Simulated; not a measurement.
# Te4Ag2In2, PBE: a self-consistent calculation at fixed positions

Program: an electronic-structure code (development build), plane waves with its own PAW datasets. The cell is a crystal's, with a point defect. It was generated, and needn't be a real material.

## Input

Lengths are in Å, energies in eV and positions fractional. Keys for the starting density, mixing and convergence are left out.

```yaml
crystal:
  lattice:
    - [0.041279, 6.094667, 0.1057]
    - [6.26141, 0.041279, -0.063752]
    - [3.213842, 2.964353, -6.009325]
  atoms:
    - { symbol: Te, position: [0.36779, 0.376299, 0.758726] }
    - { symbol: Te, position: [0.625439, 0.124326, 0.248408] }
    - { symbol: Te, position: [0.86907, 0.878616, 0.748905] }
    - { symbol: Te, position: [0.122565, 0.621666, 0.255228] }
    - { symbol: Ag, position: [0.50157, 0.504102, 0.995975] }
    - { symbol: In, position: [0.253904, 0.760374, 0.499734] }
    - { symbol: In, position: [0.997332, 0.002169, 0.001227] }
    - { symbol: Ag, position: [0.756429, 0.257731, 0.498664] }
kpoints:
  mp_grid: { grid: [3, 3, 3], shift: [0.0, 0.5, 0.5] }
magnetization:
  spin_polarized: false
scf:
  occupations: { method: gaussian, width: 0.2729 }
  lower_state_search: "off"
hamiltonian:
  pseudopotentials: { kind: paw }
  xc: pbe
basis:
  ecutwfc: 420
```

## Result

- Free energy: -54297.2116 eV per cell, -6787.1514 eV per atom (its zero depends on the PAW datasets)
- Energy extrapolated to zero smearing: -54297.2116 eV per cell
- Valence electrons: 128
- k-points at the start of the run: 14
- Spin: not polarised

Electrons near each atom are the smooth valence density's integral over a sphere (radii in Å: Te 1.40, Ag 1.40, In 1.40). The spheres may overlap, only waves up to 11 Å⁻¹ are summed, and the values aren't ionic charges.

| Atom | Electrons |
|---|---|
| Te 1 | 14.31 |
| Te 2 | 14.32 |
| Te 3 | 14.31 |
| Te 4 | 14.31 |
| Ag 5 | 18.26 |
| In 6 | 11.68 |
| In 7 | 11.68 |
| Ag 8 | 18.25 |

Long-wave Fourier components of the smooth valence density, as its integral over the cell times exp(-iG·r), in electrons:

| h k l | d, Å | Re | Im |
|---|---|---|---|
| 0 0 1 | 6.027 | 0.34 | 0.17 |
| 0 1 1 | 5.604 | -6.18 | 5.07 |
| 1 0 0 | 5.514 | -5.29 | 6.39 |
| 0 1 0 | 5.508 | -6.09 | -5.97 |
| 1 0 1 | 5.362 | -6.95 | -6.37 |
| 1 1 1 | 4.396 | 0.09 | 2.04 |
| 1 -1 0 | 4.336 | -0.04 | 1.54 |
| 1 -1 -1 | 3.587 | 47.4 | -42.6 |
| 1 1 0 | 3.569 | 44.4 | 40.6 |
| 1 1 2 | 3.534 | 44.5 | -44.4 |
| 1 -1 1 | 3.456 | 44.2 | 43.4 |
| 0 1 2 | 3.414 | -5.14 | -7.39 |
| 1 0 -1 | 3.409 | -6.83 | -4.86 |
| 0 1 -1 | 3.350 | -5.29 | 5.09 |

This state isn't known to be the ground state.
